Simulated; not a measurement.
# Ni2Sb4, r2SCAN with spin-orbit coupling: a self-consistent calculation at fixed positions

Program: an electronic-structure code (development build), plane waves with its own PAW datasets. The cell is a known structure type with other elements put in, at an estimated volume. It was generated, and needn't be a real material.

## Input

Lengths are in Å, energies in eV and positions fractional. Keys for the starting density, mixing and convergence are left out.

```yaml
crystal:
  lattice:
    - [5.831155, 0.0, 0.0]
    - [0.0, 6.535756, 0.0]
    - [0.0, 0.0, 3.196398]
  atoms:
    - { symbol: Ni, position: [0.0, 0.0, 0.0], spin: 2, spin_axis: [0.0, 0.0, 1.0] }
    - { symbol: Ni, position: [0.5, 0.5, 0.5], spin: 2, spin_axis: [0.0, 0.0, 1.0] }
    - { symbol: Sb, position: [0.188, 0.357, 0.0] }
    - { symbol: Sb, position: [0.812, 0.643, 0.0] }
    - { symbol: Sb, position: [0.688, 0.143, 0.5] }
    - { symbol: Sb, position: [0.312, 0.857, 0.5] }
kpoints:
  mp_grid: { grid: [3, 3, 6], shift: [0.0, 0.5, 0.0] }
magnetization:
  noncollinear: true
  spin_orbit: true
scf:
  occupations: { method: fermi_dirac, width: 0.0472 }
hamiltonian:
  pseudopotentials: { kind: paw_fr }
  xc: r2scan
basis:
  ecutwfc: 500
```

## Result

- Free energy: -37641.3710 eV per cell, -6273.5618 eV per atom (its zero depends on the PAW datasets)
- Energy extrapolated to zero smearing: -37641.3529 eV per cell
- Valence electrons: 96
- k-points at the start of the run: 16
- Spin: spinor wavefunctions
- Total spin moment of the cell: about (0.0, 0.0, 0.5) μB

Electrons near each atom are the smooth valence density's integral over a sphere (radii in Å: Ni 1.38, Sb 1.40). The spheres may overlap, only waves up to 11 Å⁻¹ are summed, and the values aren't ionic charges. The spin moments are the program's own, under a smooth weight round each atom that overlaps its neighbours', so an atom can show some of a neighbour's spin and they needn't add up to the total.

| Atom | Electrons | Spin moment (x, y, z), μB |
|---|---|---|
| Ni 1 | 17.86 | 0.00, 0.00, 0.17 |
| Ni 2 | 17.86 | 0.00, 0.00, 0.17 |
| Sb 3 | 13.19 | 0.00, 0.00, 0.02 |
| Sb 4 | 13.19 | 0.00, 0.00, 0.02 |
| Sb 5 | 13.19 | 0.00, 0.00, 0.02 |
| Sb 6 | 13.19 | 0.00, 0.00, 0.02 |

Long-wave Fourier components of the smooth valence density, as its integral over the cell times exp(-iG·r), in electrons:

| h k l | d, Å | Re | Im |
|---|---|---|---|
| 1 1 0 | 4.351 | 20.6 | 0.00 |
| 1 -1 0 | 4.351 | 20.6 | 0.00 |
| 0 2 0 | 3.268 | 19.9 | 0.00 |
| 2 0 0 | 2.916 | 2.30 | 0.00 |
| 0 1 1 | 2.871 | 5.43 | 0.00 |
| 0 1 -1 | 2.871 | 5.43 | 0.00 |
| 1 2 0 | 2.851 | 30.5 | 0.00 |
| 1 -2 0 | 2.851 | -30.5 | 0.00 |
| 1 0 1 | 2.803 | 39.2 | 0.00 |
| 1 0 -1 | 2.803 | 39.2 | 0.00 |
| 2 1 0 | 2.663 | -17.6 | 0.00 |
| 2 -1 0 | 2.663 | 17.6 | 0.00 |
| 1 1 1 | 2.576 | -22.4 | 0.00 |
| 1 1 -1 | 2.576 | -22.4 | 0.00 |

This state isn't known to be the ground state.
